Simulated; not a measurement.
# Pb4Br8, r2SCAN: a self-consistent calculation at fixed positions

Program: an electronic-structure code (development build), plane waves with its own PAW datasets. The cell is strained, with displaced atoms. It was generated, and needn't be a real material.

## Input

Lengths are in Å, energies in eV and positions fractional. Keys for the starting density, mixing and convergence are left out.

```yaml
crystal:
  lattice:
    - [9.623876, 0.145432, -0.107109]
    - [0.123954, 8.248409, 0.045131]
    - [-0.053939, 0.026666, 4.957013]
  atoms:
    - { symbol: Pb, position: [0.08769, 0.259706, 0.245326] }
    - { symbol: Pb, position: [0.917757, 0.729194, 0.724138] }
    - { symbol: Pb, position: [0.594771, 0.237153, 0.745885] }
    - { symbol: Pb, position: [0.417505, 0.762835, 0.226844] }
    - { symbol: Br, position: [0.077663, 0.856051, 0.235652] }
    - { symbol: Br, position: [0.91583, 0.157124, 0.758006] }
    - { symbol: Br, position: [0.570354, 0.663819, 0.723309] }
    - { symbol: Br, position: [0.425037, 0.361272, 0.234412] }
    - { symbol: Br, position: [0.830976, 0.480119, 0.245652] }
    - { symbol: Br, position: [0.15473, 0.527817, 0.741596] }
    - { symbol: Br, position: [0.314228, 0.029824, 0.759151] }
    - { symbol: Br, position: [0.674507, 0.973094, 0.228036] }
kpoints:
  mp_grid: { grid: [2, 3, 4], shift: [0.0, 0.5, 0.5] }
magnetization:
  spin_polarized: false
scf:
  occupations: { method: methfessel_paxton, width: 0.1985 }
  lower_state_search: "off"
hamiltonian:
  pseudopotentials: { kind: paw }
  xc: r2scan
basis:
  ecutwfc: 500
```

## Result

- Free energy: -70038.5798 eV per cell, -5836.5483 eV per atom (its zero depends on the PAW datasets)
- Energy extrapolated to zero smearing: -70038.5798 eV per cell
- Valence electrons: 112
- k-points at the start of the run: 12
- Spin: not polarised

Electrons near each atom are the smooth valence density's integral over a sphere (radii in Å: Pb 1.40, Br 1.40). The spheres may overlap, only waves up to 11 Å⁻¹ are summed, and the values aren't ionic charges.

| Atom | Electrons |
|---|---|
| Pb 1 | 11.69 |
| Pb 2 | 11.73 |
| Pb 3 | 11.68 |
| Pb 4 | 11.71 |
| Br 5 | 6.07 |
| Br 6 | 6.07 |
| Br 7 | 6.09 |
| Br 8 | 6.06 |
| Br 9 | 6.05 |
| Br 10 | 6.08 |
| Br 11 | 6.04 |
| Br 12 | 6.04 |

Long-wave Fourier components of the smooth valence density, as the integral over the cell of the density times exp(-iG·r), in electrons:

| h k l | d, Å | Re | Im |
|---|---|---|---|
| 1 0 0 | 9.619 | 1.31 | 0.62 |
| 0 1 0 | 8.245 | -0.32 | 0.41 |
| 1 1 0 | 6.356 | -1.98 | -1.28 |
| 1 -1 0 | 6.168 | -2.94 | 0.35 |
| 0 0 1 | 4.956 | 1.10 | -0.02 |
| 2 0 0 | 4.809 | 19.7 | -1.42 |
| 1 0 -1 | 4.446 | 10.9 | -2.72 |
| 1 0 1 | 4.366 | -14.3 | -0.85 |
| 0 1 1 | 4.269 | 2.13 | -1.31 |
| 0 1 -1 | 4.226 | 1.44 | -0.78 |
| 2 1 0 | 4.210 | -21.9 | 1.19 |
| 0 2 0 | 4.123 | -26.3 | -1.17 |
| 2 -1 0 | 4.101 | 17.0 | -3.88 |
| 1 1 -1 | 3.920 | 21.4 | -1.56 |

This state isn't known to be the ground state.
